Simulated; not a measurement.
# B2SbTl, r2SCAN: a self-consistent calculation at fixed positions

Program: an electronic-structure code (development build), plane waves with its own PAW datasets. The cell is a known structure type with other elements put in, then strained and with its atoms displaced. It was generated, and needn't be a real material.

## Input

Lengths are in Å, energies in eV and positions fractional. Keys for the starting density, mixing and convergence are left out.

```yaml
crystal:
  lattice:
    - [1.858533, 3.184719, 0.014033]
    - [-1.848326, 3.178826, 0.024593]
    - [-0.021939, -2.082033, 6.490735]
  atoms:
    - { symbol: B, position: [0.275405, 0.229182, 0.727859] }
    - { symbol: B, position: [0.799026, 0.725628, 0.282859] }
    - { symbol: Sb, position: [0.52742, 0.456275, 0.502324] }
    - { symbol: Tl, position: [0.994127, 0.994727, 0.992553] }
kpoints:
  mp_grid: { grid: [6, 6, 3], shift: [0.5, 0.5, 0.0] }
magnetization:
  spin_polarized: false
scf:
  occupations: { method: methfessel_paxton, width: 0.278 }
  lower_state_search: "off"
hamiltonian:
  pseudopotentials: { kind: paw }
  xc: r2scan
basis:
  ecutwfc: 500
```

## Result

- Free energy: -18265.7803 eV per cell, -4566.4451 eV per atom (its zero depends on the PAW datasets)
- Energy extrapolated to zero smearing: -18265.7818 eV per cell
- Valence electrons: 34
- k-points at the start of the run: 54
- Spin: not polarised

Electrons near each atom are the smooth valence density's integral over a sphere (radii in Å: B 1.15, Sb 1.40, Tl 1.40). The spheres may overlap, only waves up to 11 Å⁻¹ are summed, and the values aren't ionic charges.

| Atom | Electrons |
|---|---|
| B 1 | 2.32 |
| B 2 | 2.29 |
| Sb 3 | 13.06 |
| Tl 4 | 11.23 |

Long-wave Fourier components of the smooth valence density, as its integral over the cell times exp(-iG·r), in electrons:

| h k l | d, Å | Re | Im |
|---|---|---|---|
| 0 0 1 | 6.503 | -2.82 | 0.74 |
| 0 0 2 | 3.252 | 14.1 | 0.61 |
| 1 0 0 | 3.166 | -1.60 | 1.79 |
| 0 1 0 | 3.162 | -1.62 | -2.28 |
| 1 1 -1 | 3.134 | -1.56 | -0.91 |
| 1 0 -1 | 3.046 | 13.3 | -0.95 |
| 1 1 0 | 3.036 | 13.2 | 1.64 |
| 0 1 -1 | 3.029 | 13.0 | 1.99 |
| 0 1 1 | 2.688 | 15.8 | 2.78 |
| 1 0 1 | 2.681 | 15.8 | -1.51 |
| 1 1 -2 | 2.650 | 15.7 | 0.85 |
| 1 1 1 | 2.481 | -1.59 | -0.08 |
| 1 0 -2 | 2.476 | -1.45 | 0.68 |
| 0 1 -2 | 2.460 | -1.07 | -2.41 |

This state isn't known to be the ground state.
